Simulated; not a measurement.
# Pd2Co2O4, BLYP: a self-consistent calculation at fixed positions

Program: an electronic-structure code (development build), plane waves with its own PAW datasets. The cell matches entry 4515175 of the Crystallography Open Database, at 1.050 times its volume per atom.

## Input

Lengths are in Å, energies in eV and positions fractional. Keys for the starting density, mixing and convergence are left out.

```yaml
crystal:
  lattice:
    - [1.445811, 2.504215, 0.0]
    - [-1.445811, 2.504215, 0.0]
    - [0.0, -3.338954, 12.115334]
  atoms:
    - { symbol: Pd, position: [0.0, 0.0, 0.0], spin: 1.0 }
    - { symbol: Pd, position: [0.0, 0.0, 0.5], spin: 1.0 }
    - { symbol: Co, position: [0.5, 0.5, 0.25], spin: 3.0 }
    - { symbol: Co, position: [0.5, 0.5, 0.75], spin: 3.0 }
    - { symbol: O, position: [0.11215, 0.11215, 0.168225] }
    - { symbol: O, position: [0.11215, 0.11215, 0.668225] }
    - { symbol: O, position: [0.88785, 0.88785, 0.331775] }
    - { symbol: O, position: [0.88785, 0.88785, 0.831775] }
kpoints:
  mp_grid: { grid: [7, 7, 2], shift: [0.5, 0.5, 0.0] }
magnetization:
  spin_polarized: true
scf:
  occupations: { method: fermi_dirac, width: 0.0499 }
hamiltonian:
  pseudopotentials: { kind: paw }
  xc: blyp
basis:
  ecutwfc: 420
```

## Result

- Free energy: -26518.8630 eV per cell, -3314.8579 eV per atom (its zero depends on the PAW datasets)
- Energy extrapolated to zero smearing: -26518.8595 eV per cell
- Valence electrons: 94
- k-points at the start of the run: 32
- Spin: collinear, with every site's spin moment under 0.01 μB

Electrons near each atom are the smooth valence density's integral over a sphere (radii in Å: Pd 1.40, Co 1.39, O 0.95). The spheres may overlap, only waves up to 11 Å⁻¹ are summed, and the values aren't ionic charges.

| Atom | Electrons |
|---|---|
| Pd 1 | 17.27 |
| Pd 2 | 17.27 |
| Co 3 | 17.59 |
| Co 4 | 17.59 |
| O 5 | 5.69 |
| O 6 | 5.69 |
| O 7 | 5.69 |
| O 8 | 5.69 |

Long-wave Fourier components of the smooth valence density, as its integral over the cell times exp(-iG·r), in electrons:

| h k l | d, Å | Re | Im |
|---|---|---|---|
| 0 0 2 | 6.058 | -10.6 | 0.00 |
| 0 0 4 | 3.029 | 40.4 | 0.00 |
| 0 1 0 | 2.481 | 8.53 | 0.00 |
| 1 1 -2 | 2.481 | 8.49 | 0.00 |
| 1 0 0 | 2.481 | 8.53 | 0.00 |
| 0 1 -2 | 2.414 | 43.3 | 0.00 |
| 1 1 0 | 2.414 | 43.2 | 0.00 |
| 1 0 -2 | 2.414 | 43.3 | 0.00 |
| 0 1 2 | 2.193 | 24.7 | 0.00 |
| 1 1 -4 | 2.193 | 24.6 | 0.00 |
| 1 0 2 | 2.193 | 24.7 | 0.00 |
| 0 1 -4 | 2.062 | -15.7 | 0.00 |
| 1 1 2 | 2.062 | -15.7 | 0.00 |
| 1 0 -4 | 2.062 | -15.7 | 0.00 |

This state isn't known to be the ground state.
